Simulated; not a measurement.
# Ba3SrGe2Ga2N2, PBE0: a self-consistent calculation at fixed positions

Program: an electronic-structure code (development build), plane waves with its own PAW datasets. The cell is a crystal's, with a point defect. It was generated, and needn't be a real material.

## Input

Lengths are in Å, energies in eV and positions fractional. Keys for the starting density, mixing and convergence are left out.

```yaml
crystal:
  lattice:
    - [7.587416, 0.003765, -0.236812]
    - [0.002187, 4.283494, 0.02703]
    - [-3.4409, 0.055022, 8.943634]
  atoms:
    - { symbol: Ba, position: [0.799357, 0.235986, 0.017412] }
    - { symbol: Sr, position: [0.186019, 0.743265, 0.964494] }
    - { symbol: Ba, position: [0.813764, 0.245964, 0.614355] }
    - { symbol: Ba, position: [0.208074, 0.815522, 0.396079] }
    - { symbol: Ge, position: [0.360988, 0.228908, 0.714334] }
    - { symbol: Ge, position: [0.649137, 0.750308, 0.281572] }
    - { symbol: Ga, position: [0.439425, 0.224501, 0.239398] }
    - { symbol: Ga, position: [0.552134, 0.764534, 0.765428] }
    - { symbol: "N", position: [0.162998, 0.259313, 0.16606] }
    - { symbol: "N", position: [0.849779, 0.803769, 0.824549] }
kpoints:
  mp_grid: { grid: [2, 3, 1], shift: [0, 0, 0] }
magnetization:
  spin_polarized: false
scf:
  occupations: { method: fermi_dirac }
hamiltonian:
  pseudopotentials: { kind: paw }
  xc: pbe0
basis:
  ecutwfc: 420
```

## Result

The hybrid ran on the mesh above. Its free energy and density were then corrected to a 3×4×2 mesh, by adding the change that a PBE run showed between the two meshes.

- Free energy: -38338.0052 eV per cell, -3833.8005 eV per atom (its zero depends on the PAW datasets)
- Valence electrons: 104
- k-points at the start of the run: 4
- Spin: not polarised

Electrons near each atom are the smooth valence density's integral over a sphere (radii in Å: Ba 1.40, Sr 1.40, Ge 1.40, Ga 1.40, N 1.02). The spheres may overlap, only waves up to 11 Å⁻¹ are summed, and the values aren't ionic charges.

| Atom | Electrons |
|---|---|
| Ba 1 | 7.40 |
| Sr 2 | 8.04 |
| Ba 3 | 7.35 |
| Ba 4 | 7.34 |
| Ge 5 | 12.91 |
| Ge 6 | 12.82 |
| Ga 7 | 12.22 |
| Ga 8 | 12.10 |
| N 9 | 4.71 |
| N 10 | 4.71 |

Long-wave Fourier components of the smooth valence density, as its integral over the cell times exp(-iG·r), in electrons:

| h k l | d, Å | Re | Im |
|---|---|---|---|
| 0 0 1 | 8.831 | 5.07 | 1.46 |
| 1 0 0 | 6.996 | -22.5 | -0.72 |
| 1 0 -1 | 6.952 | 7.96 | -0.33 |
| 1 0 1 | 4.672 | 4.22 | 0.60 |
| 1 0 -2 | 4.633 | 35.9 | -1.08 |
| 0 0 2 | 4.416 | -33.3 | 1.24 |
| 0 1 0 | 4.283 | 8.02 | 0.33 |
| 0 1 1 | 3.873 | -2.57 | 2.15 |
| 0 1 -1 | 3.835 | 0.40 | 0.28 |
| 2 0 -1 | 3.795 | 16.1 | -4.89 |
| 1 1 0 | 3.662 | -14.3 | -0.70 |
| 1 -1 -1 | 3.654 | 1.57 | 4.07 |
| 1 -1 0 | 3.644 | 10.3 | -1.61 |
| 1 1 -1 | 3.639 | 1.79 | 0.96 |

This state isn't known to be the ground state.
